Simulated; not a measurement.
# MgPbLi2, r2SCAN: a self-consistent calculation at fixed positions

Program: an electronic-structure code (development build), plane waves with its own PAW datasets. The cell is strained, with displaced atoms. It was generated, and needn't be a real material.

## Input

Lengths are in Å, energies in eV and positions fractional. Keys for the starting density, mixing and convergence are left out.

```yaml
crystal:
  lattice:
    - [-0.073708, 3.536561, 3.457998]
    - [3.507105, -0.050449, 3.434739]
    - [3.468524, 3.474721, -0.011868]
  atoms:
    - { symbol: Mg, position: [0.004657, 0.006164, 0.974302] }
    - { symbol: Pb, position: [0.505852, 0.498506, 0.495585] }
    - { symbol: Li, position: [0.249433, 0.253651, 0.257123] }
    - { symbol: Li, position: [0.74948, 0.747453, 0.750328] }
kpoints:
  mp_grid: { grid: [5, 5, 5], shift: [0.5, 0.5, 0.0] }
magnetization:
  spin_polarized: false
scf:
  occupations: { method: gaussian, width: 0.1279 }
  lower_state_search: "off"
hamiltonian:
  pseudopotentials: { kind: paw }
  xc: r2scan
basis:
  ecutwfc: 500
```

## Result

- Free energy: -14258.6555 eV per cell, -3564.6639 eV per atom (its zero depends on the PAW datasets)
- Energy extrapolated to zero smearing: -14258.6469 eV per cell
- Valence electrons: 30
- k-points at the start of the run: 63
- Spin: not polarised

Electrons near each atom are the smooth valence density's integral over a sphere (radii in Å: Mg 1.40, Pb 1.40, Li 1.40). The spheres may overlap, only waves up to 11 Å⁻¹ are summed, and the values aren't ionic charges.

| Atom | Electrons |
|---|---|
| Mg 1 | 8.73 |
| Pb 2 | 12.08 |
| Li 3 | 2.61 |
| Li 4 | 2.60 |

Long-wave Fourier components of the smooth valence density, as the integral over the cell of the density times exp(-iG·r), in electrons:

| h k l | d, Å | Re | Im |
|---|---|---|---|
| 1 0 0 | 4.104 | -1.86 | 0.13 |
| 0 1 0 | 4.067 | -1.92 | -0.40 |
| 0 0 1 | 4.010 | -1.97 | 1.01 |
| 1 1 1 | 3.992 | -1.61 | 0.73 |
| 1 0 1 | 3.530 | 12.2 | 1.00 |
| 0 1 1 | 3.523 | 12.2 | 1.36 |
| 1 1 0 | 3.452 | 12.0 | -0.74 |
| 1 -1 0 | 2.534 | 15.9 | -0.19 |
| 1 0 -1 | 2.478 | 15.5 | -1.52 |
| 2 1 1 | 2.472 | 15.5 | 0.14 |
| 0 1 -1 | 2.464 | 15.4 | -1.33 |
| 1 1 2 | 2.455 | 15.3 | 1.64 |
| 1 2 1 | 2.454 | 15.4 | 0.32 |
| 2 0 1 | 2.146 | 1.29 | 0.83 |

This state isn't known to be the ground state.
